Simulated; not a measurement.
# H7As, r2SCAN: a self-consistent calculation at fixed positions

Program: an electronic-structure code (development build), plane waves with its own PAW datasets. The cell is a crystal's, with a point defect. It was generated, and needn't be a real material.

## Input

Lengths are in Å, energies in eV and positions fractional. Keys for the starting density, mixing and convergence are left out.

```yaml
crystal:
  lattice:
    - [-1.375928, 1.411792, 3.455789]
    - [2.644801, -2.677687, 2.201451]
    - [1.407244, 4.174323, 1.189326]
  atoms:
    - { symbol: H, position: [0.961663, 0.964098, 0.928389] }
    - { symbol: H, position: [0.463151, 0.018306, 0.580243] }
    - { symbol: H, position: [0.984289, 0.510571, 0.992759] }
    - { symbol: As, position: [0.513558, 0.503529, 0.493324] }
    - { symbol: H, position: [0.448641, 0.268948, 0.008837] }
    - { symbol: H, position: [0.951315, 0.274288, 0.57238] }
    - { symbol: H, position: [0.569027, 0.738106, 0.944828] }
    - { symbol: H, position: [0.979342, 0.697673, 0.434038] }
kpoints:
  mp_grid: { grid: [5, 4, 5], shift: [0.5, 0.0, 0.5] }
magnetization:
  spin_polarized: false
scf:
  occupations: { method: fermi_dirac }
  lower_state_search: "off"
hamiltonian:
  pseudopotentials: { kind: paw }
  xc: r2scan
basis:
  ecutwfc: 500
```

## Result

- Free energy: -4964.7997 eV per cell, -620.6000 eV per atom (its zero depends on the PAW datasets)
- Energy extrapolated to zero smearing: -4964.7608 eV per cell
- Valence electrons: 22
- k-points at the start of the run: 51
- Spin: not polarised

Electrons near each atom are the smooth valence density's integral over a sphere (radii in Å: H 0.66, As 1.40). The spheres may overlap, only waves up to 11 Å⁻¹ are summed, and the values aren't ionic charges.

| Atom | Electrons |
|---|---|
| H 1 | 0.42 |
| H 2 | 0.48 |
| H 3 | 0.47 |
| As 4 | 13.61 |
| H 5 | 0.45 |
| H 6 | 0.47 |
| H 7 | 0.46 |
| H 8 | 0.50 |

Long-wave Fourier components of the smooth valence density, as its integral over the cell times exp(-iG·r), in electrons:

| h k l | d, Å | Re | Im |
|---|---|---|---|
| 0 1 0 | 4.190 | -11.6 | 0.37 |
| 0 0 1 | 3.928 | -10.6 | 0.48 |
| 1 0 1 | 3.567 | 10.2 | -0.53 |
| 1 0 0 | 3.531 | -10.1 | 1.40 |
| 0 1 -1 | 3.368 | 9.85 | -1.05 |
| 1 1 0 | 2.903 | 8.43 | -0.88 |
| 1 -1 1 | 2.882 | -8.96 | 0.26 |
| 1 1 1 | 2.576 | -8.12 | 0.94 |
| 0 1 1 | 2.537 | 8.58 | 0.79 |
| 1 -1 0 | 2.534 | 8.43 | -0.88 |
| 1 0 2 | 2.200 | -7.79 | 0.69 |
| 1 0 -1 | 2.174 | 7.40 | -0.79 |
| 1 -1 2 | 2.158 | 7.61 | 0.67 |
| 1 1 -1 | 2.150 | -7.84 | 1.40 |

This state isn't known to be the ground state.
